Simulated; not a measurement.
# Li4Sb2Sc, r2SCAN: a self-consistent calculation at fixed positions

Program: an electronic-structure code (development build), plane waves with its own PAW datasets. The cell is a known structure type with other elements put in, then strained and with its atoms displaced. It was generated, and needn't be a real material.

## Input

Lengths are in Å, energies in eV and positions fractional. Keys for the starting density, mixing and convergence are left out.

```yaml
crystal:
  lattice:
    - [5.15767, 0.030533, -0.107393]
    - [-2.552393, 4.451398, 0.074161]
    - [-2.707885, 1.503957, 6.793197]
  atoms:
    - { symbol: Li, position: [0.775744, 0.217941, 0.382877] }
    - { symbol: Li, position: [0.258966, 0.806901, 0.663558] }
    - { symbol: Li, position: [0.885899, 0.053535, 0.803689] }
    - { symbol: Li, position: [0.059413, 0.936042, 0.213602] }
    - { symbol: Sb, position: [0.680227, 0.398834, 0.933853] }
    - { symbol: Sb, position: [0.421645, 0.674242, 0.103574] }
    - { symbol: Sc, position: [0.537169, 0.593927, 0.507534] }
kpoints:
  mp_grid: { grid: [4, 4, 3], shift: [0.5, 0.0, 0.0] }
magnetization:
  spin_polarized: false
scf:
  occupations: { method: fermi_dirac }
  lower_state_search: "off"
hamiltonian:
  pseudopotentials: { kind: paw }
  xc: r2scan
basis:
  ecutwfc: 500
```

## Result

- Free energy: -15960.1521 eV per cell, -2280.0217 eV per atom (its zero depends on the PAW datasets)
- Energy extrapolated to zero smearing: -15960.0684 eV per cell
- Valence electrons: 53
- k-points at the start of the run: 24
- Spin: not polarised

Electrons near each atom are the smooth valence density's integral over a sphere (radii in Å: Li 1.40, Sb 1.40, Sc 1.40). The spheres may overlap, only waves up to 11 Å⁻¹ are summed, and the values aren't ionic charges.

| Atom | Electrons |
|---|---|
| Li 1 | 2.56 |
| Li 2 | 2.55 |
| Li 3 | 2.56 |
| Li 4 | 2.55 |
| Sb 5 | 13.10 |
| Sb 6 | 13.14 |
| Sc 7 | 9.42 |

Long-wave Fourier components of the smooth valence density, as its integral over the cell times exp(-iG·r), in electrons:

| h k l | d, Å | Re | Im |
|---|---|---|---|
| 0 0 1 | 6.728 | 11.3 | -1.82 |
| 1 -1 -1 | 4.375 | -15.4 | -2.54 |
| 1 0 0 | 4.352 | -18.8 | 7.46 |
| 0 1 0 | 4.352 | -15.7 | 7.93 |
| 1 0 -1 | 4.149 | 2.50 | 0.11 |
| 0 1 1 | 4.099 | 1.40 | -2.50 |
| 1 -1 0 | 4.006 | 3.39 | 3.37 |
| 1 -1 -2 | 3.403 | -10.3 | 0.76 |
| 0 0 2 | 3.364 | 11.7 | -2.24 |
| 0 1 -1 | 3.329 | -10.6 | -1.32 |
| 1 0 1 | 3.303 | -8.56 | 5.14 |
| 1 0 -2 | 3.049 | 1.05 | 0.61 |
| 0 1 2 | 3.009 | 1.62 | 0.09 |
| 1 -1 1 | 2.929 | 2.05 | -4.02 |

This state isn't known to be the ground state.
